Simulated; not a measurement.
# Mg4Sn4Sr4, r2SCAN: a self-consistent calculation at fixed positions

Program: an electronic-structure code (development build), plane waves with its own PAW datasets. The cell is strained, with displaced atoms. It was generated, and needn't be a real material.

## Input

Lengths are in Å, energies in eV and positions fractional. Keys for the starting density, mixing and convergence are left out.

```yaml
crystal:
  lattice:
    - [8.041653, -0.040285, 0.114364]
    - [-0.02423, 4.798912, 0.008223]
    - [0.122333, 0.014624, 8.600817]
  atoms:
    - { symbol: Mg, position: [0.647082, 0.259542, 0.064474] }
    - { symbol: Mg, position: [0.858615, 0.750907, 0.568148] }
    - { symbol: Mg, position: [0.149649, 0.251266, 0.450075] }
    - { symbol: Mg, position: [0.344677, 0.745531, 0.930919] }
    - { symbol: Sn, position: [0.273328, 0.2591, 0.12122] }
    - { symbol: Sn, position: [0.225444, 0.767733, 0.592581] }
    - { symbol: Sn, position: [0.77283, 0.252927, 0.39332] }
    - { symbol: Sn, position: [0.71985, 0.724389, 0.886474] }
    - { symbol: Sr, position: [0.510572, 0.275597, 0.691058] }
    - { symbol: Sr, position: [0.982095, 0.738737, 0.183731] }
    - { symbol: Sr, position: [0.020372, 0.250459, 0.802035] }
    - { symbol: Sr, position: [0.481687, 0.747011, 0.313349] }
kpoints:
  mp_grid: { grid: [3, 4, 2], shift: [0.0, 0.5, 0.0] }
magnetization:
  spin_polarized: false
scf:
  occupations: { method: methfessel_paxton, width: 0.0182 }
  lower_state_search: "off"
hamiltonian:
  pseudopotentials: { kind: paw }
  xc: r2scan
basis:
  ecutwfc: 500
```

## Result

- Free energy: -46088.0133 eV per cell, -3840.6678 eV per atom (its zero depends on the PAW datasets)
- Energy extrapolated to zero smearing: -46088.0133 eV per cell
- Valence electrons: 136
- k-points at the start of the run: 12
- Spin: not polarised

Electrons near each atom are the smooth valence density's integral over a sphere (radii in Å: Mg 1.40, Sn 1.40, Sr 1.40). The spheres may overlap, only waves up to 11 Å⁻¹ are summed, and the values aren't ionic charges.

| Atom | Electrons |
|---|---|
| Mg 1 | 8.91 |
| Mg 2 | 8.92 |
| Mg 3 | 8.97 |
| Mg 4 | 8.88 |
| Sn 5 | 12.41 |
| Sn 6 | 12.49 |
| Sn 7 | 12.41 |
| Sn 8 | 12.44 |
| Sr 9 | 8.06 |
| Sr 10 | 8.04 |
| Sr 11 | 8.05 |
| Sr 12 | 8.06 |

Long-wave Fourier components of the smooth valence density, as the integral over the cell of the density times exp(-iG·r), in electrons:

| h k l | d, Å | Re | Im |
|---|---|---|---|
| 0 0 1 | 8.598 | -2.36 | 0.21 |
| 1 0 0 | 8.039 | -0.02 | -1.17 |
| 1 0 1 | 5.957 | -14.7 | 2.02 |
| 1 0 -1 | 5.790 | -13.1 | 0.97 |
| 0 1 0 | 4.799 | -3.92 | -0.10 |
| 0 0 2 | 4.299 | 12.7 | -1.16 |
| 0 1 1 | 4.197 | -18.2 | 0.10 |
| 0 1 -1 | 4.184 | 12.3 | 0.57 |
| 1 -1 0 | 4.139 | 1.50 | -2.90 |
| 1 1 0 | 4.102 | 1.74 | -2.30 |
| 2 0 0 | 4.019 | -24.1 | -0.69 |
| 1 0 2 | 3.837 | -17.4 | -3.79 |
| 1 0 -2 | 3.747 | 19.6 | 0.98 |
| 1 -1 1 | 3.746 | 8.68 | 1.90 |

This state isn't known to be the ground state.
